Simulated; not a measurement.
# KI, a composed functional: a self-consistent calculation at fixed positions

Program: an electronic-structure code (development build), plane waves with its own PAW datasets. The cell matches entry 9008654 of the Crystallography Open Database, at 1.030 times its volume per atom.

## Input

Lengths are in Å, energies in eV and positions fractional. Keys for the starting density, mixing and convergence are left out.

```yaml
crystal:
  lattice:
    - [0.0, 3.567846, 3.567846]
    - [3.567846, 0.0, 3.567846]
    - [3.567846, 3.567846, 0.0]
  atoms:
    - { symbol: K, position: [0.0, 0.0, 0.0] }
    - { symbol: I, position: [0.5, 0.5, 0.5] }
kpoints:
  mp_grid: { grid: [3, 3, 3], shift: [0, 0, 0] }
magnetization:
  spin_polarized: false
scf:
  occupations: { method: cold, width: 0.0323 }
hamiltonian:
  pseudopotentials: { kind: paw }
  xc:
    exchange: pbe
    correlation: pbe
    exx: [{ coeff: 0.352, omega: 1.179 }, { coeff: 0.034 }]
basis:
  ecutwfc: 420
```

## Result

The hybrid ran on the mesh above. Its free energy and density were then corrected to a 5×5×5 mesh, by adding the change that a PBE run showed between the two meshes.

- Free energy: -9059.8479 eV per cell, -4529.9239 eV per atom (its zero depends on the PAW datasets)
- Valence electrons: 26
- k-points at the start of the run: 4
- Spin: not polarised

Electrons near each atom are the smooth valence density's integral over a sphere (radii in Å: K 1.40, I 1.40). The spheres may overlap, only waves up to 11 Å⁻¹ are summed, and the values aren't ionic charges.

| Atom | Electrons |
|---|---|
| K 1 | 7.82 |
| I 2 | 15.13 |

Long-wave Fourier components of the smooth valence density, as its integral over the cell times exp(-iG·r), in electrons:

| h k l | d, Å | Re | Im |
|---|---|---|---|
| 0 1 0 | 4.120 | -6.41 | 0.00 |
| 1 0 0 | 4.120 | -6.41 | 0.00 |
| 1 1 1 | 4.120 | -6.41 | 0.00 |
| 0 0 1 | 4.120 | -6.41 | 0.00 |
| 0 1 1 | 3.568 | 17.4 | 0.00 |
| 1 0 1 | 3.568 | 17.4 | 0.00 |
| 1 1 0 | 3.568 | 17.4 | 0.00 |
| 0 1 -1 | 2.523 | 12.7 | 0.00 |
| 1 0 -1 | 2.523 | 12.7 | 0.00 |
| 1 1 2 | 2.523 | 12.7 | 0.00 |
| 1 2 1 | 2.523 | 12.7 | 0.00 |
| 1 -1 0 | 2.523 | 12.7 | 0.00 |
| 2 1 1 | 2.523 | 12.7 | 0.00 |
| 0 1 2 | 2.151 | -3.69 | 0.00 |

This state isn't known to be the ground state.
